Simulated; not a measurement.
# Li4Cu2O4, a composed functional: a self-consistent calculation at fixed positions

Program: an electronic-structure code (development build), plane waves with its own PAW datasets. The cell is a slab in vacuum. It was generated, and needn't be a real material.

## Input

Lengths are in Å, energies in eV and positions fractional. Keys for the starting density, mixing and convergence are left out.

```yaml
crystal:
  lattice:
    - [3.599499, 0.0, 0.0]
    - [-1.909626, -6.451257, 0.0]
    - [0.0, 0.0, 19.9161938]
  atoms:
    - { symbol: Li, position: [0.116174, 0.245986, 0.46842018] }
    - { symbol: Li, position: [0.965991, 0.918891, 0.57321163] }
    - { symbol: Li, position: [0.779691, 0.496471, 0.42678838] }
    - { symbol: Li, position: [0.590711, 0.16298, 0.53701706] }
    - { symbol: Cu, position: [0.442338, 0.854763, 0.45990265] }
    - { symbol: Cu, position: [0.260514, 0.52161, 0.56246252] }
    - { symbol: O, position: [0.571183, 0.173118, 0.45611345] }
    - { symbol: O, position: [0.40934, 0.856759, 0.55535293] }
    - { symbol: O, position: [0.263417, 0.543636, 0.4525917] }
    - { symbol: O, position: [0.102591, 0.255144, 0.5565124] }
kpoints:
  mp_grid: { grid: [5, 3, 1], shift: [0.5, 0.5, 0.0] }
magnetization:
  spin_polarized: false
scf:
  occupations: { method: methfessel_paxton, width: 0.0316 }
  lower_state_search: "off"
hamiltonian:
  pseudopotentials: { kind: paw }
  xc:
    exchange: { pbe: { weight: 1.0, kappa: 0.576, mu: 0.1241 } }
    correlation: pbe
efield:
  axis: 3
  dipole_correction: true
  amplitude: -0.02
basis:
  ecutwfc: 420
```

## Result

- Free energy: -16210.0071 eV per cell, -1621.0007 eV per atom (its zero depends on the PAW datasets)
- Energy extrapolated to zero smearing: -16210.0064 eV per cell
- Valence electrons: 74
- k-points at the start of the run: 8
- Spin: not polarised

Electrons near each atom are the smooth valence density's integral over a sphere (radii in Å: Li 1.40, Cu 1.40, O 0.95). The spheres may overlap, only waves up to 11 Å⁻¹ are summed, and the values aren't ionic charges.

| Atom | Electrons |
|---|---|
| Li 1 | 4.63 |
| Li 2 | 3.48 |
| Li 3 | 3.52 |
| Li 4 | 5.00 |
| Cu 5 | 18.63 |
| Cu 6 | 18.84 |
| O 7 | 5.61 |
| O 8 | 5.60 |
| O 9 | 5.57 |
| O 10 | 5.70 |

Long-wave Fourier components of the smooth valence density, as its integral over the cell times exp(-iG·r), in electrons:

| h k l | d, Å | Re | Im |
|---|---|---|---|
| 0 0 1 | 19.916 | -69.4 | 3.35 |
| 0 0 2 | 9.958 | 56.7 | -5.53 |
| 0 0 3 | 6.639 | -38.2 | 5.70 |
| 0 1 0 | 6.451 | -5.04 | 7.77 |
| 0 1 1 | 6.137 | 5.64 | -12.3 |
| 0 1 -1 | 6.137 | 2.58 | -2.36 |
| 0 1 2 | 5.414 | -4.56 | 15.5 |
| 0 1 -2 | 5.414 | 1.48 | -3.12 |
| 0 0 4 | 4.979 | 17.3 | -3.62 |
| 0 1 3 | 4.627 | 2.41 | -16.7 |
| 0 1 -3 | 4.627 | -6.47 | 7.95 |
| 0 0 5 | 3.983 | 2.50 | -0.39 |
| 0 1 4 | 3.942 | 0.04 | 16.1 |
| 0 1 -4 | 3.942 | 11.5 | -11.5 |

This state isn't known to be the ground state.
